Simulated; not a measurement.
# Ba2Si2, a composed functional: a self-consistent calculation at fixed positions

Program: an electronic-structure code (development build), plane waves with its own PAW datasets. The cell is strained, with displaced atoms. It was generated, and needn't be a real material.

## Input

Lengths are in Å, energies in eV and positions fractional. Keys for the starting density, mixing and convergence are left out.

```yaml
crystal:
  lattice:
    - [5.112941, -0.041572, -0.01976]
    - [2.605785, -6.02293, 0.008932]
    - [0.016234, 0.013029, -4.095081]
  atoms:
    - { symbol: Ba, position: [0.102652, 0.735927, 0.73938] }
    - { symbol: Ba, position: [0.856672, 0.267802, 0.251228] }
    - { symbol: Si, position: [0.474533, 0.130084, 0.763482] }
    - { symbol: Si, position: [0.536697, 0.888201, 0.24863] }
kpoints:
  mp_grid: { grid: [3, 2, 3], shift: [0, 0, 0] }
magnetization:
  spin_polarized: false
scf:
  occupations: { method: fermi_dirac }
hamiltonian:
  pseudopotentials: { kind: paw }
  xc: { preset: r2scan0, exx: 0.068 }
basis:
  ecutwfc: 500
```

## Result

The hybrid ran on the mesh above. Its free energy and density were then corrected to a 4×3×5 mesh, by adding the change that an r2SCAN run showed between the two meshes.

- Free energy: -13208.9694 eV per cell, -3302.2423 eV per atom (its zero depends on the PAW datasets)
- Valence electrons: 28
- k-points at the start of the run: 10
- Spin: not polarised

Electrons near each atom are the smooth valence density's integral over a sphere (radii in Å: Ba 1.40, Si 1.40). The spheres may overlap, only waves up to 11 Å⁻¹ are summed, and the values aren't ionic charges.

| Atom | Electrons |
|---|---|
| Ba 1 | 7.40 |
| Ba 2 | 7.41 |
| Si 3 | 3.25 |
| Si 4 | 3.23 |

Long-wave Fourier components of the smooth valence density, as its integral over the cell times exp(-iG·r), in electrons:

| h k l | d, Å | Re | Im |
|---|---|---|---|
| 0 1 0 | 6.002 | 3.04 | -0.25 |
| 1 1 0 | 4.731 | 3.42 | 1.30 |
| 1 0 0 | 4.676 | 3.83 | 1.30 |
| 0 0 1 | 4.095 | -0.19 | -0.03 |
| 0 1 -1 | 3.393 | 6.12 | -0.30 |
| 0 1 1 | 3.373 | -5.85 | -0.37 |
| 1 2 0 | 3.176 | -6.79 | -0.57 |
| 1 -1 0 | 3.126 | -6.88 | -0.77 |
| 1 1 1 | 3.104 | -7.33 | -0.61 |
| 1 0 1 | 3.096 | 5.21 | 0.71 |
| 1 1 -1 | 3.089 | 6.77 | 0.37 |
| 1 0 -1 | 3.066 | -5.75 | -0.50 |
| 0 2 0 | 3.001 | -6.86 | 0.17 |
| 2 1 0 | 2.556 | 5.30 | 1.02 |

This state isn't known to be the ground state.
